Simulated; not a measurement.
# CaSe2Rb, PBE: a self-consistent calculation at fixed positions

Program: an electronic-structure code (development build), plane waves with its own PAW datasets. The cell is a known structure type with other elements put in, then strained and with its atoms displaced. It was generated, and needn't be a real material.

## Input

Lengths are in Å, energies in eV and positions fractional. Keys for the starting density, mixing and convergence are left out.

```yaml
crystal:
  lattice:
    - [4.295093, 0.046627, -0.146079]
    - [-2.107166, 3.709813, 0.109289]
    - [-2.393986, 1.295533, 7.601809]
  atoms:
    - { symbol: Ca, position: [0.475166, 0.492404, 0.496097] }
    - { symbol: Se, position: [0.244413, 0.808806, 0.706239] }
    - { symbol: Se, position: [0.763231, 0.24626, 0.303449] }
    - { symbol: Rb, position: [0.019741, 0.018654, 0.993109] }
kpoints:
  mp_grid: { grid: [5, 5, 3], shift: [0.5, 0.0, 0.0] }
magnetization:
  spin_polarized: false
scf:
  occupations: { method: fermi_dirac }
  lower_state_search: "off"
hamiltonian:
  pseudopotentials: { kind: paw }
  xc: pbe
basis:
  ecutwfc: 420
```

## Result

- Free energy: -16027.2250 eV per cell, -4006.8062 eV per atom (its zero depends on the PAW datasets)
- Energy extrapolated to zero smearing: -16027.1559 eV per cell
- Valence electrons: 51
- k-points at the start of the run: 38
- Spin: not polarised

Electrons near each atom are the smooth valence density's integral over a sphere (radii in Å: Ca 1.40, Se 1.40, Rb 1.40). The spheres may overlap, only waves up to 11 Å⁻¹ are summed, and the values aren't ionic charges.

| Atom | Electrons |
|---|---|
| Ca 1 | 8.50 |
| Se 2 | 14.98 |
| Se 3 | 14.99 |
| Rb 4 | 7.50 |

Long-wave Fourier components of the smooth valence density, as its integral over the cell times exp(-iG·r), in electrons:

| h k l | d, Å | Re | Im |
|---|---|---|---|
| 0 0 1 | 7.502 | -10.2 | 0.39 |
| 0 0 2 | 3.751 | -8.49 | 2.03 |
| 1 -1 -1 | 3.674 | -0.06 | -0.58 |
| 1 0 0 | 3.673 | 0.22 | -1.71 |
| 0 1 0 | 3.669 | 3.43 | -1.77 |
| 1 0 -1 | 3.616 | -12.2 | -0.15 |
| 0 1 1 | 3.564 | -12.1 | 4.96 |
| 1 -1 0 | 3.429 | -11.6 | -2.77 |
| 1 -1 -2 | 3.183 | 31.2 | 4.37 |
| 0 1 -1 | 3.081 | 29.3 | -3.31 |
| 1 0 1 | 3.053 | 30.5 | -0.45 |
| 1 0 -2 | 2.957 | 9.78 | -1.05 |
| 0 1 2 | 2.903 | 6.88 | -2.66 |
| 1 -1 1 | 2.757 | 9.41 | 0.74 |

This state isn't known to be the ground state.
